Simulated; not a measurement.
# EuTeS4Li2, r2SCAN: a self-consistent calculation at fixed positions

Program: an electronic-structure code (development build), plane waves with its own PAW datasets. The cell is a known structure type with other elements put in, at an estimated volume. It was generated, and needn't be a real material.

## Input

Lengths are in Å, energies in eV and positions fractional. Keys for the starting density, mixing and convergence are left out.

```yaml
crystal:
  lattice:
    - [-3.385552, 3.385552, 3.981115]
    - [3.385552, -3.385552, 3.981115]
    - [3.385552, 3.385552, -3.981115]
  atoms:
    - { symbol: Eu, position: [0.0, 0.0, 0.0] }
    - { symbol: Te, position: [0.5, 0.5, 0.0] }
    - { symbol: S, position: [0.46722, 0.46722, 0.60724] }
    - { symbol: S, position: [0.53278, 0.14002, 0.0] }
    - { symbol: S, position: [0.85998, 0.85998, 0.39276] }
    - { symbol: S, position: [0.14002, 0.53278, 0.0] }
    - { symbol: Li, position: [0.75, 0.25, 0.5] }
    - { symbol: Li, position: [0.25, 0.75, 0.5] }
kpoints:
  mp_grid: { grid: [4, 4, 4], shift: [0.0, 0.0, 0.0] }
magnetization:
  spin_polarized: false
scf:
  occupations: { method: fermi_dirac }
  lower_state_search: standard
hamiltonian:
  pseudopotentials: { kind: paw }
  xc: r2scan
total_charge: -1
basis:
  ecutwfc: 500
```

## Result

- Free energy: -19798.5166 eV per cell, -2474.8146 eV per atom (its zero depends on the PAW datasets)
- Energy extrapolated to zero smearing: -19798.3944 eV per cell
- Valence electrons: 64
- k-points at the start of the run: 36 (the crystal's symmetry wasn't imposed)
- Spin: not polarised

Electrons near each atom are the smooth valence density's integral over a sphere (radii in Å: Eu 1.40, Te 1.40, S 1.32, Li 1.40). The spheres may overlap, only waves up to 11 Å⁻¹ are summed, and the values aren't ionic charges.

| Atom | Electrons |
|---|---|
| Eu 1 | 14.77 |
| Te 2 | 14.59 |
| S 3 | 5.53 |
| S 4 | 5.53 |
| S 5 | 5.53 |
| S 6 | 5.53 |
| Li 7 | 2.69 |
| Li 8 | 2.69 |

Long-wave Fourier components of the smooth valence density, as its integral over the cell times exp(-iG·r), in electrons:

| h k l | d, Å | Re | Im |
|---|---|---|---|
| 0 1 0 | 5.158 | -2.54 | 0.00 |
| 0 1 -1 | 5.158 | -2.53 | 0.00 |
| 1 0 0 | 5.158 | -2.53 | 0.00 |
| 1 0 -1 | 5.158 | -2.54 | 0.00 |
| 0 0 1 | 4.788 | 22.9 | 0.00 |
| 1 -1 0 | 4.788 | 22.9 | 0.00 |
| 1 1 -1 | 3.981 | 11.7 | 0.00 |
| 1 -1 1 | 3.386 | 14.6 | 0.00 |
| 1 -1 -1 | 3.386 | 14.6 | 0.00 |
| 0 2 -1 | 3.061 | 22.5 | -8.78 |
| 1 1 0 | 3.061 | 22.5 | 8.78 |
| 1 1 -2 | 3.061 | 22.5 | 8.78 |
| 2 0 -1 | 3.061 | 22.5 | -8.78 |
| 1 0 -2 | 2.830 | 1.72 | -4.85 |

This state isn't known to be the ground state.
